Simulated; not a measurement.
# FeO3Ba, HSE06: a self-consistent calculation at fixed positions

Program: an electronic-structure code (development build), plane waves with its own PAW datasets. The cell matches entry 4124844 of the Crystallography Open Database, at 0.993 times its volume per atom.

## Input

Lengths are in Å, energies in eV and positions fractional. Keys for the starting density, mixing and convergence are left out.

```yaml
crystal:
  lattice:
    - [4.01110092, 0.0, 0.0]
    - [0.0, 4.01110092, 0.0]
    - [0.0, 0.0, 4.01110092]
  atoms:
    - { symbol: Fe, position: [0.5, 0.5, 0.5], spin: 4.0 }
    - { symbol: O, position: [0.5, 0.5, 0.0], spin: 0.0 }
    - { symbol: O, position: [0.0, 0.5, 0.5], spin: 0.0 }
    - { symbol: O, position: [0.5, 0.0, 0.5], spin: 0.0 }
    - { symbol: Ba, position: [0.0, 0.0, 0.0], spin: 0.0 }
kpoints:
  mp_grid: { grid: [3, 3, 3], shift: [0, 0, 0] }
magnetization:
  spin_polarized: true
scf:
  occupations: { method: methfessel_paxton, width: 0.0872 }
hamiltonian:
  pseudopotentials: { kind: paw }
  xc: hse06
basis:
  ecutwfc: 420
```

## Result

The hybrid ran on the mesh above. Its free energy and density were then corrected to a 5×5×5 mesh, by adding the change that a PBE run showed between the two meshes.

- Free energy: -12137.2124 eV per cell, -2427.4425 eV per atom (its zero depends on the PAW datasets)
- Valence electrons: 44
- Spin: collinear
- Total spin moment of the cell: about 4.5 μB

Electrons near each atom are the smooth valence density's integral over a sphere (radii in Å: Fe 1.40, O 0.95, Ba 1.40). The spheres may overlap, only waves up to 11 Å⁻¹ are summed, and the values aren't ionic charges. The spin moments are the program's own, from other spheres that don't overlap.

| Atom | Electrons | Spin moment, μB |
|---|---|---|
| Fe 1 | 15.76 | 3.70 |
| O 2 | 5.66 | 0.00 |
| O 3 | 5.66 | 0.00 |
| O 4 | 5.67 | 0.03 |
| Ba 5 | 7.40 | 0.01 |

Long-wave Fourier components of the smooth valence density, as its integral over the cell times exp(-iG·r), in electrons:

| h k l | d, Å | Re | Im |
|---|---|---|---|
| 0 0 1 | 4.011 | -12.5 | 0.00 |
| 0 1 0 | 4.011 | -12.5 | 0.00 |
| 1 0 0 | 4.011 | -12.5 | 0.00 |
| 0 1 1 | 2.836 | 9.41 | 0.00 |
| 0 1 -1 | 2.836 | 9.41 | 0.00 |
| 1 0 1 | 2.836 | 9.42 | 0.00 |
| 1 0 -1 | 2.836 | 9.42 | 0.00 |
| 1 1 0 | 2.836 | 9.41 | 0.00 |
| 1 -1 0 | 2.836 | 9.41 | 0.00 |
| 1 1 1 | 2.316 | 3.30 | 0.00 |
| 1 1 -1 | 2.316 | 3.30 | 0.00 |
| 1 -1 1 | 2.316 | 3.30 | 0.00 |
| 1 -1 -1 | 2.316 | 3.30 | 0.00 |
| 0 0 2 | 2.006 | 18.3 | 0.00 |

This state isn't known to be the ground state. A hybrid can settle in a wrong state on a partly filled d or f shell, so these values are doubtful.
